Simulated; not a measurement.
# HgF2, PBEsol: a self-consistent calculation at fixed positions

Program: an electronic-structure code (development build), plane waves with its own PAW datasets. The system is an isolated atom, molecule or cluster in a periodic box.

## Input

Lengths are in Å, energies in eV and positions fractional. Keys for the starting density, mixing and convergence are left out.

```yaml
crystal:
  lattice:
    - [14.19735, 0.0, 0.0]
    - [0.0, 14.19735, 0.0]
    - [0.0, 0.0, 14.19735]
  atoms:
    - { symbol: Hg, position: [0.5, 0.5, 0.5] }
    - { symbol: F, position: [0.605621368, 0.5, 0.573272766] }
    - { symbol: F, position: [0.394378632, 0.5, 0.573272766] }
kpoints:
  mp_grid: { grid: [1, 1, 1], shift: [0.0, 0.0, 0.0] }
magnetization:
  spin_polarized: false
scf:
  occupations: { method: methfessel_paxton, width: 0.053 }
  lower_state_search: "off"
hamiltonian:
  pseudopotentials: { kind: paw }
  xc: pbesol
basis:
  ecutwfc: 420
```

## Result

- Free energy: -15264.1531 eV per cell, -5088.0510 eV per atom (its zero depends on the PAW datasets)
- Energy extrapolated to zero smearing: -15264.1531 eV per cell
- Valence electrons: 34
- k-points at the start of the run: 1
- Spin: not polarised

Electrons near each atom are the smooth valence density's integral over a sphere (radii in Å: Hg 1.40, F 0.96). The spheres may overlap, only waves up to 11 Å⁻¹ are summed, and the values aren't ionic charges.

| Atom | Electrons |
|---|---|
| Hg 1 | 19.15 |
| F 2 | 6.73 |
| F 3 | 6.73 |

Long-wave Fourier components of the smooth valence density, as its integral over the cell times exp(-iG·r), in electrons:

| h k l | d, Å | Re | Im |
|---|---|---|---|
| 0 0 1 | 14.197 | -31.9 | 6.41 |
| 0 1 0 | 14.197 | -33.4 | 0.00 |
| 1 0 0 | 14.197 | -30.3 | 0.00 |
| 0 1 1 | 10.039 | 31.3 | -6.32 |
| 0 1 -1 | 10.039 | 31.3 | 6.32 |
| 1 0 1 | 10.039 | 28.6 | -4.97 |
| 1 0 -1 | 10.039 | 28.6 | 4.97 |
| 1 1 0 | 10.039 | 29.7 | 0.00 |
| 1 -1 0 | 10.039 | 29.7 | 0.00 |
| 1 1 1 | 8.197 | -28.0 | 4.90 |
| 1 1 -1 | 8.197 | -28.0 | -4.90 |
| 1 -1 1 | 8.197 | -28.0 | 4.90 |
| 1 -1 -1 | 8.197 | -28.0 | -4.90 |
| 0 0 2 | 7.099 | 26.2 | -11.0 |

This state isn't known to be the ground state.
